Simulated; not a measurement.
# Te8I8Au8, a composed functional: a self-consistent calculation at fixed positions

Program: an electronic-structure code (development build), plane waves with its own PAW datasets. The cell is a crystal's, with a point defect. It was generated, and needn't be a real material.

## Input

Lengths are in Å, energies in eV and positions fractional. Keys for the starting density, mixing and convergence are left out.

```yaml
crystal:
  lattice:
    - [7.404439, -0.038851, 0.017921]
    - [-2.080581, 7.931988, 7.351825]
    - [-1.999573, -7.825419, 7.258797]
  atoms:
    - { symbol: Te, position: [0.671287, 0.559836, 0.433678] }
    - { symbol: Te, position: [0.678209, 0.063537, 0.936008] }
    - { symbol: I, position: [0.329715, 0.06445, 0.436481] }
    - { symbol: Te, position: [0.316785, 0.565858, 0.942887] }
    - { symbol: Te, position: [0.336537, 0.941003, 0.067358] }
    - { symbol: Te, position: [0.324911, 0.440917, 0.565061] }
    - { symbol: Te, position: [0.668706, 0.420673, 0.056727] }
    - { symbol: Te, position: [0.666345, 0.923504, 0.552538] }
    - { symbol: Au, position: [0.463971, 0.186057, 0.053114] }
    - { symbol: Au, position: [0.463684, 0.692111, 0.550425] }
    - { symbol: Au, position: [0.541536, 0.954796, 0.310214] }
    - { symbol: Au, position: [0.555413, 0.455627, 0.81278] }
    - { symbol: Au, position: [0.536695, 0.309439, 0.450132] }
    - { symbol: Au, position: [0.540199, 0.805493, 0.952441] }
    - { symbol: Au, position: [0.464968, 0.539777, 0.181879] }
    - { symbol: Au, position: [0.477922, 0.05251, 0.70012] }
    - { symbol: I, position: [0.179163, 0.239535, 0.154452] }
    - { symbol: I, position: [0.177194, 0.735028, 0.649166] }
    - { symbol: I, position: [0.821383, 0.852868, 0.250332] }
    - { symbol: Te, position: [0.832409, 0.348649, 0.762485] }
    - { symbol: I, position: [0.825235, 0.261523, 0.351385] }
    - { symbol: I, position: [0.82988, 0.753562, 0.853635] }
    - { symbol: I, position: [0.182706, 0.653243, 0.244664] }
    - { symbol: I, position: [0.175827, 0.15285, 0.726773] }
kpoints:
  mp_grid: { grid: [3, 2, 2], shift: [0.0, 0.5, 0.5] }
magnetization:
  spin_polarized: false
scf:
  occupations: { method: fermi_dirac }
  lower_state_search: "off"
hamiltonian:
  pseudopotentials: { kind: paw }
  xc: { exchange: { slater: 0.26, rpw86: 0.74 }, correlation: pbe }
basis:
  ecutwfc: 420
```

## Result

- Free energy: -220547.2299 eV per cell, -9189.4679 eV per atom (its zero depends on the PAW datasets)
- Energy extrapolated to zero smearing: -220547.1040 eV per cell
- Valence electrons: 416
- k-points at the start of the run: 6
- Spin: not polarised

Electrons near each atom are the smooth valence density's integral over a sphere (radii in Å: Te 1.40, I 1.40, Au 1.40). The spheres may overlap, only waves up to 11 Å⁻¹ are summed, and the values aren't ionic charges.

| Atom | Electrons |
|---|---|
| Te 1 | 13.93 |
| Te 2 | 13.95 |
| I 3 | 15.00 |
| Te 4 | 13.95 |
| Te 5 | 14.00 |
| Te 6 | 13.93 |
| Te 7 | 14.00 |
| Te 8 | 14.00 |
| Au 9 | 17.83 |
| Au 10 | 17.83 |
| Au 11 | 17.82 |
| Au 12 | 17.78 |
| Au 13 | 17.78 |
| Au 14 | 17.77 |
| Au 15 | 17.79 |
| Au 16 | 17.75 |
| I 17 | 15.03 |
| I 18 | 15.04 |
| I 19 | 15.01 |
| Te 20 | 13.94 |
| I 21 | 15.04 |
| I 22 | 15.02 |
| I 23 | 15.01 |
| I 24 | 15.02 |

Long-wave Fourier components of the smooth valence density, as the integral over the cell of the density times exp(-iG·r), in electrons:

| h k l | d, Å | Re | Im |
|---|---|---|---|
| 0 1 0 | 10.780 | 0.36 | -1.13 |
| 0 0 1 | 10.655 | 0.52 | -3.21 |
| 0 1 -1 | 7.878 | 1.90 | 3.33 |
| 0 1 1 | 7.310 | -3.68 | -2.91 |
| 1 0 0 | 7.136 | -133 | 1.63 |
| 1 -1 0 | 6.593 | -2.67 | 0.47 |
| 1 0 -1 | 6.529 | 1.09 | 0.96 |
| 1 -1 -1 | 5.962 | -0.12 | -0.19 |
| 1 0 1 | 5.469 | -2.47 | 6.43 |
| 1 1 0 | 5.466 | -2.33 | 1.62 |
| 0 2 0 | 5.390 | 3.88 | -2.37 |
| 0 0 2 | 5.327 | 8.61 | -0.74 |
| 1 -1 1 | 5.307 | 9.25 | -2.43 |
| 1 1 -1 | 5.271 | -11.1 | 3.27 |

This state isn't known to be the ground state.
